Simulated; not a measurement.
# ZnS, r2SCAN: a self-consistent calculation at fixed positions

Program: an electronic-structure code (development build), plane waves with its own PAW datasets. The cell is a known structure type with other elements put in, at an estimated volume. It was generated, and needn't be a real material.

## Input

Lengths are in Å, energies in eV and positions fractional. Keys for the starting density, mixing and convergence are left out.

```yaml
crystal:
  lattice:
    - [0.0, 2.554024, 2.554024]
    - [2.554024, 0.0, 2.554024]
    - [2.554024, 2.554024, 0.0]
  atoms:
    - { symbol: Zn, position: [0.0, 0.0, 0.0] }
    - { symbol: S, position: [0.25, 0.25, 0.25] }
kpoints:
  mp_grid: { grid: [6, 6, 6], shift: [0.0, 0.0, 0.0] }
magnetization:
  spin_polarized: false
scf:
  occupations: { method: fermi_dirac, width: 0.0504 }
  lower_state_search: "off"
hamiltonian:
  pseudopotentials: { kind: paw }
  xc: r2scan
basis:
  ecutwfc: 500
```

## Result

- Free energy: -4233.1650 eV per cell, -2116.5825 eV per atom (its zero depends on the PAW datasets)
- Energy extrapolated to zero smearing: -4233.1650 eV per cell
- Valence electrons: 18
- k-points at the start of the run: 16
- Spin: not polarised

Electrons near each atom are the smooth valence density's integral over a sphere (radii in Å: Zn 1.40, S 1.32). The spheres may overlap, only waves up to 11 Å⁻¹ are summed, and the values aren't ionic charges.

| Atom | Electrons |
|---|---|
| Zn 1 | 11.88 |
| S 2 | 5.73 |

Long-wave Fourier components of the smooth valence density, as its integral over the cell times exp(-iG·r), in electrons:

| h k l | d, Å | Re | Im |
|---|---|---|---|
| 0 1 0 | 2.949 | 8.36 | -2.61 |
| 1 0 0 | 2.949 | 8.36 | -2.61 |
| 0 0 1 | 2.949 | 8.36 | -2.61 |
| 1 1 1 | 2.949 | 8.36 | 2.61 |
| 0 1 1 | 2.554 | 5.76 | 0.00 |
| 1 0 1 | 2.554 | 5.76 | 0.00 |
| 1 1 0 | 2.554 | 5.76 | 0.00 |
| 1 2 1 | 1.806 | 6.29 | 0.00 |
| 1 -1 0 | 1.806 | 6.29 | 0.00 |
| 2 1 1 | 1.806 | 6.29 | 0.00 |
| 0 1 -1 | 1.806 | 6.29 | 0.00 |
| 1 0 -1 | 1.806 | 6.29 | 0.00 |
| 1 1 2 | 1.806 | 6.29 | 0.00 |
| 0 2 1 | 1.540 | 4.97 | -0.02 |

This state isn't known to be the ground state.
